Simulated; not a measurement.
# PdS2Cr, a composed functional: a self-consistent calculation at fixed positions

Program: an electronic-structure code (development build), plane waves with its own PAW datasets. The cell is a known structure type with other elements put in, then strained and with its atoms displaced. It was generated, and needn't be a real material.

## Input

Lengths are in Å, energies in eV and positions fractional. Keys for the starting density, mixing and convergence are left out.

```yaml
crystal:
  lattice:
    - [1.706931, 3.056753, 0.056281]
    - [-1.748821, 3.080939, 0.013704]
    - [0.097481, -1.966639, 6.465382]
  atoms:
    - { symbol: Pd, position: [0.092794, 0.99162, 0.993255] }
    - { symbol: S, position: [0.203524, 0.055762, 0.416759] }
    - { symbol: S, position: [0.271876, 0.255985, 0.746542] }
    - { symbol: Cr, position: [0.843639, 0.877144, 0.550427] }
kpoints:
  mp_grid: { grid: [6, 6, 3], shift: [0.0, 0.5, 0.0] }
magnetization:
  spin_polarized: false
scf:
  occupations: { method: fermi_dirac }
  lower_state_search: "off"
hamiltonian:
  pseudopotentials: { kind: paw }
  xc: { exchange: rpbe, correlation: lyp }
basis:
  ecutwfc: 420
```

## Result

- Free energy: -12172.4180 eV per cell, -3043.1045 eV per atom (its zero depends on the PAW datasets)
- Energy extrapolated to zero smearing: -12172.3432 eV per cell
- Valence electrons: 44
- k-points at the start of the run: 54
- Spin: not polarised

Electrons near each atom are the smooth valence density's integral over a sphere (radii in Å: Pd 1.40, S 1.32, Cr 1.40). The spheres may overlap, only waves up to 11 Å⁻¹ are summed, and the values aren't ionic charges.

| Atom | Electrons |
|---|---|
| Pd 1 | 17.13 |
| S 2 | 5.95 |
| S 3 | 5.71 |
| Cr 4 | 14.24 |

Long-wave Fourier components of the smooth valence density, as its integral over the cell times exp(-iG·r), in electrons:

| h k l | d, Å | Re | Im |
|---|---|---|---|
| 0 0 1 | 6.486 | -0.19 | 7.09 |
| 0 0 2 | 3.243 | 18.8 | -2.33 |
| 1 1 -1 | 3.019 | 16.4 | -9.92 |
| 0 1 0 | 2.988 | 20.7 | 3.75 |
| 1 0 0 | 2.972 | 15.2 | -3.53 |
| 1 1 0 | 2.946 | 5.57 | 1.26 |
| 0 1 -1 | 2.901 | 3.00 | -6.04 |
| 1 0 -1 | 2.833 | 4.82 | -12.6 |
| 1 0 1 | 2.588 | 2.63 | -9.36 |
| 1 1 -2 | 2.567 | 2.28 | -1.48 |
| 0 1 1 | 2.559 | 2.50 | -3.02 |
| 1 1 1 | 2.438 | 6.47 | -12.6 |
| 0 1 -2 | 2.402 | 11.3 | 7.53 |
| 1 0 -2 | 2.334 | 6.08 | 2.37 |

This state isn't known to be the ground state.
